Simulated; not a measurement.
# Ag2Zr2, PBE: a self-consistent calculation at fixed positions

Program: an electronic-structure code (development build), plane waves with its own PAW datasets. The cell matches entry 1509569 of the Crystallography Open Database, at 0.981 times its volume per atom.

## Input

Lengths are in Å, energies in eV and positions fractional. Keys for the starting density, mixing and convergence are left out.

```yaml
crystal:
  lattice:
    - [3.446168, 0.0, 0.0]
    - [0.0, 3.446168, 0.0]
    - [0.0, 0.0, 6.561432]
  atoms:
    - { symbol: Ag, position: [0.0, 0.5, 0.105] }
    - { symbol: Ag, position: [0.5, 0.0, 0.895] }
    - { symbol: Zr, position: [0.0, 0.5, 0.645] }
    - { symbol: Zr, position: [0.5, 0.0, 0.355] }
kpoints:
  mp_grid: { grid: [5, 5, 3], shift: [0.0, 0.0, 0.5] }
magnetization:
  spin_polarized: false
scf:
  occupations: { method: fermi_dirac, width: 0.0825 }
  lower_state_search: "off"
hamiltonian:
  pseudopotentials: { kind: paw }
  xc: pbe
basis:
  ecutwfc: 420
```

## Result

- Free energy: -23549.2620 eV per cell, -5887.3155 eV per atom (its zero depends on the PAW datasets)
- Energy extrapolated to zero smearing: -23549.2390 eV per cell
- Valence electrons: 62
- k-points at the start of the run: 12
- Spin: not polarised

Electrons near each atom are the smooth valence density's integral over a sphere (radii in Å: Ag 1.40, Zr 1.40). The spheres may overlap, only waves up to 11 Å⁻¹ are summed, and the values aren't ionic charges.

| Atom | Electrons |
|---|---|
| Ag 1 | 18.24 |
| Ag 2 | 18.24 |
| Zr 3 | 10.01 |
| Zr 4 | 10.01 |

Long-wave Fourier components of the smooth valence density, as its integral over the cell times exp(-iG·r), in electrons:

| h k l | d, Å | Re | Im |
|---|---|---|---|
| 0 0 1 | 6.561 | 14.9 | 0.00 |
| 0 0 2 | 3.281 | 3.54 | 0.00 |
| 0 1 1 | 3.051 | 0.00 | 6.23 |
| 0 1 -1 | 3.051 | 0.00 | -6.23 |
| 1 0 1 | 3.051 | 0.00 | -6.23 |
| 1 0 -1 | 3.051 | 0.00 | 6.23 |
| 1 1 0 | 2.437 | -29.8 | 0.00 |
| 1 -1 0 | 2.437 | -29.8 | 0.00 |
| 0 1 2 | 2.376 | 0.00 | 28.1 |
| 0 1 -2 | 2.376 | 0.00 | -28.1 |
| 1 0 2 | 2.376 | 0.00 | -28.1 |
| 1 0 -2 | 2.376 | 0.00 | 28.1 |
| 1 1 1 | 2.284 | -10.6 | 0.00 |
| 1 1 -1 | 2.284 | -10.6 | 0.00 |

This state isn't known to be the ground state.
